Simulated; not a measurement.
# Ag, a composed functional: a self-consistent calculation at fixed positions

Program: an electronic-structure code (development build), plane waves with its own PAW datasets. The cell is a known structure type with other elements put in, then strained and with its atoms displaced. It was generated, and needn't be a real material.

## Input

Lengths are in Å, energies in eV and positions fractional. Keys for the starting density, mixing and convergence are left out.

```yaml
crystal:
  lattice:
    - [-0.003213, 2.246821, 2.223648]
    - [2.210262, 0.007512, 2.212923]
    - [2.222797, 2.248631, -0.005023]
  atoms:
    - { symbol: Ag, position: [0.912563, 0.081693, 0.06604] }
kpoints:
  mp_grid: { grid: [7, 7, 7], shift: [0.0, 0.5, 0.0] }
magnetization:
  spin_polarized: false
scf:
  occupations: { method: fermi_dirac }
  lower_state_search: "off"
hamiltonian:
  pseudopotentials: { kind: paw }
  xc: { exchange: { rpbe: 0.81, pbe: 0.19 }, correlation: lyp }
basis:
  ecutwfc: 420
```

## Result

- Free energy: -7593.9578 eV per cell, -7593.9578 eV per atom (its zero depends on the PAW datasets)
- Energy extrapolated to zero smearing: -7593.9525 eV per cell
- Valence electrons: 19
- k-points at the start of the run: 172
- Spin: not polarised

Electrons near each atom are the smooth valence density's integral over a sphere (radii in Å: Ag 1.40). The spheres may overlap, only waves up to 11 Å⁻¹ are summed, and the values aren't ionic charges.

| Atom | Electrons |
|---|---|
| Ag 1 | 17.89 |

Long-wave Fourier components of the smooth valence density, as its integral over the cell times exp(-iG·r), in electrons:

| h k l | d, Å | Re | Im |
|---|---|---|---|
| 0 0 1 | 2.580 | 10.2 | -4.50 |
| 1 0 0 | 2.577 | 9.51 | 5.82 |
| 1 1 1 | 2.572 | 10.3 | -4.12 |
| 0 1 0 | 2.560 | 9.66 | -5.44 |
| 1 0 1 | 2.244 | 9.60 | 1.30 |
| 1 1 0 | 2.221 | 9.57 | 0.35 |
| 0 1 1 | 2.218 | 5.73 | -7.65 |
| 1 1 2 | 1.581 | 3.98 | -4.04 |
| 2 1 1 | 1.581 | 5.58 | 0.96 |
| 0 1 -1 | 1.576 | 5.60 | -0.55 |
| 1 0 -1 | 1.575 | 3.21 | 4.62 |
| 1 -1 0 | 1.574 | 2.73 | 4.91 |
| 1 2 1 | 1.564 | 3.48 | -4.31 |
| 2 1 2 | 1.352 | 3.78 | -0.94 |

This state isn't known to be the ground state.
